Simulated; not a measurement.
# Ta3Tl6, r2SCAN: a self-consistent calculation at fixed positions

Program: an electronic-structure code (development build), plane waves with its own PAW datasets. The cell is a known structure type with other elements put in, then strained and with its atoms displaced. It was generated, and needn't be a real material.

## Input

Lengths are in Å, energies in eV and positions fractional. Keys for the starting density, mixing and convergence are left out.

```yaml
crystal:
  lattice:
    - [2.694134, 4.727862, -0.003722]
    - [-2.699163, 4.730766, -0.0312]
    - [0.037521, -0.027531, 7.371076]
  atoms:
    - { symbol: Ta, position: [0.490263, 0.524125, 0.509272] }
    - { symbol: Ta, position: [0.519359, 0.971533, 0.855655] }
    - { symbol: Ta, position: [0.996668, 0.434427, 0.145547] }
    - { symbol: Tl, position: [0.08627, 0.203562, 0.516205] }
    - { symbol: Tl, position: [0.916062, 0.337918, 0.837429] }
    - { symbol: Tl, position: [0.690669, 0.151616, 0.19598] }
    - { symbol: Tl, position: [0.805629, 0.84794, 0.526185] }
    - { symbol: Tl, position: [0.173053, 0.647157, 0.821342] }
    - { symbol: Tl, position: [0.353915, 0.830762, 0.205563] }
kpoints:
  mp_grid: { grid: [4, 4, 3], shift: [0.0, 0.0, 0.5] }
magnetization:
  spin_polarized: false
scf:
  occupations: { method: methfessel_paxton, width: 0.0606 }
  lower_state_search: "off"
hamiltonian:
  pseudopotentials: { kind: paw }
  xc: r2scan
basis:
  ecutwfc: 500
```

## Result

- Free energy: -98573.9848 eV per cell, -10952.6650 eV per atom (its zero depends on the PAW datasets)
- Energy extrapolated to zero smearing: -98573.9849 eV per cell
- Valence electrons: 117
- k-points at the start of the run: 26
- Spin: not polarised

Electrons near each atom are the smooth valence density's integral over a sphere (radii in Å: Ta 1.40, Tl 1.40). The spheres may overlap, only waves up to 11 Å⁻¹ are summed, and the values aren't ionic charges.

| Atom | Electrons |
|---|---|
| Ta 1 | 11.10 |
| Ta 2 | 10.98 |
| Ta 3 | 11.17 |
| Tl 4 | 11.66 |
| Tl 5 | 11.88 |
| Tl 6 | 11.54 |
| Tl 7 | 11.58 |
| Tl 8 | 11.61 |
| Tl 9 | 11.60 |

Long-wave Fourier components of the smooth valence density, as its integral over the cell times exp(-iG·r), in electrons:

| h k l | d, Å | Re | Im |
|---|---|---|---|
| 0 0 1 | 7.371 | -2.19 | 1.91 |
| 1 1 0 | 4.729 | -3.51 | -8.69 |
| 0 1 0 | 4.687 | -0.97 | -1.99 |
| 1 0 0 | 4.683 | 5.70 | 2.53 |
| 1 1 -1 | 3.994 | -4.08 | 4.58 |
| 0 1 -1 | 3.978 | 3.11 | 2.00 |
| 1 1 1 | 3.967 | -10.5 | -7.23 |
| 1 0 1 | 3.962 | 4.00 | 3.04 |
| 1 0 -1 | 3.943 | -1.50 | -8.39 |
| 0 1 1 | 3.933 | -4.24 | -6.62 |
| 0 0 2 | 3.685 | -2.41 | -1.07 |
| 1 1 -2 | 2.917 | -2.76 | 0.49 |
| 0 1 -2 | 2.915 | 0.12 | -1.37 |
| 1 0 2 | 2.903 | 5.80 | 1.87 |

This state isn't known to be the ground state.
